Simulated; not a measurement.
# NiNa2F6, r2SCAN: a self-consistent calculation at fixed positions

Program: an electronic-structure code (development build), plane waves with its own PAW datasets. The cell is a crystal's, with a point defect. It was generated, and needn't be a real material.

## Input

Lengths are in Å, energies in eV and positions fractional. Keys for the starting density, mixing and convergence are left out.

```yaml
crystal:
  lattice:
    - [2.95201, 0.023255, -0.037747]
    - [1.437418, -5.026718, -0.039844]
    - [0.092129, -0.030845, -7.642871]
  atoms:
    - { symbol: Ni, position: [0.025295, 0.959021, 0.007927] }
    - { symbol: Na, position: [0.269694, 0.511665, 0.71157] }
    - { symbol: Na, position: [0.754811, 0.532457, 0.246461] }
    - { symbol: F, position: [0.938834, 0.165389, 0.793773] }
    - { symbol: F, position: [0.065889, 0.845219, 0.247539] }
    - { symbol: F, position: [0.682273, 0.719411, 0.96414] }
    - { symbol: F, position: [0.434323, 0.243938, 0.418556] }
    - { symbol: F, position: [0.396382, 0.197998, 0.037144] }
    - { symbol: F, position: [0.529983, 0.79496, 0.536249] }
kpoints:
  mp_grid: { grid: [6, 4, 3], shift: [0.0, 0.0, 0.0] }
magnetization:
  spin_polarized: false
scf:
  occupations: { method: fermi_dirac }
  lower_state_search: "off"
hamiltonian:
  pseudopotentials: { kind: paw }
  xc: r2scan
basis:
  ecutwfc: 500
```

## Result

- Free energy: -13680.0084 eV per cell, -1520.0009 eV per atom (its zero depends on the PAW datasets)
- Energy extrapolated to zero smearing: -13679.8669 eV per cell
- Valence electrons: 78
- k-points at the start of the run: 38
- Spin: not polarised

Electrons near each atom are the smooth valence density's integral over a sphere (radii in Å: Ni 1.38, Na 1.40, F 0.96). The spheres may overlap, only waves up to 11 Å⁻¹ are summed, and the values aren't ionic charges.

| Atom | Electrons |
|---|---|
| Ni 1 | 18.20 |
| Na 2 | 8.26 |
| Na 3 | 8.45 |
| F 4 | 6.66 |
| F 5 | 6.66 |
| F 6 | 6.74 |
| F 7 | 6.50 |
| F 8 | 6.71 |
| F 9 | 6.51 |

Long-wave Fourier components of the smooth valence density, as the integral over the cell of the density times exp(-iG·r), in electrons:

| h k l | d, Å | Re | Im |
|---|---|---|---|
| 0 0 1 | 7.641 | 17.4 | -3.20 |
| 0 1 0 | 5.038 | 9.84 | 5.84 |
| 0 1 1 | 4.222 | 20.4 | 0.65 |
| 0 1 -1 | 4.190 | 11.5 | 3.68 |
| 0 0 2 | 3.820 | 9.02 | 0.28 |
| 0 1 2 | 3.057 | 27.7 | 4.89 |
| 0 1 -2 | 3.032 | 16.2 | 1.55 |
| 1 0 0 | 2.844 | 5.54 | -1.65 |
| 1 1 0 | 2.820 | 7.94 | 0.84 |
| 1 0 1 | 2.684 | 22.4 | 2.47 |
| 1 1 1 | 2.668 | 7.43 | 1.37 |
| 1 0 -1 | 2.647 | 11.3 | 2.59 |
| 1 1 -1 | 2.623 | 11.1 | -3.09 |
| 0 0 3 | 2.547 | 15.6 | -0.50 |

This state isn't known to be the ground state. Spin polarisation was switched off, and a magnetic state may lie much lower.
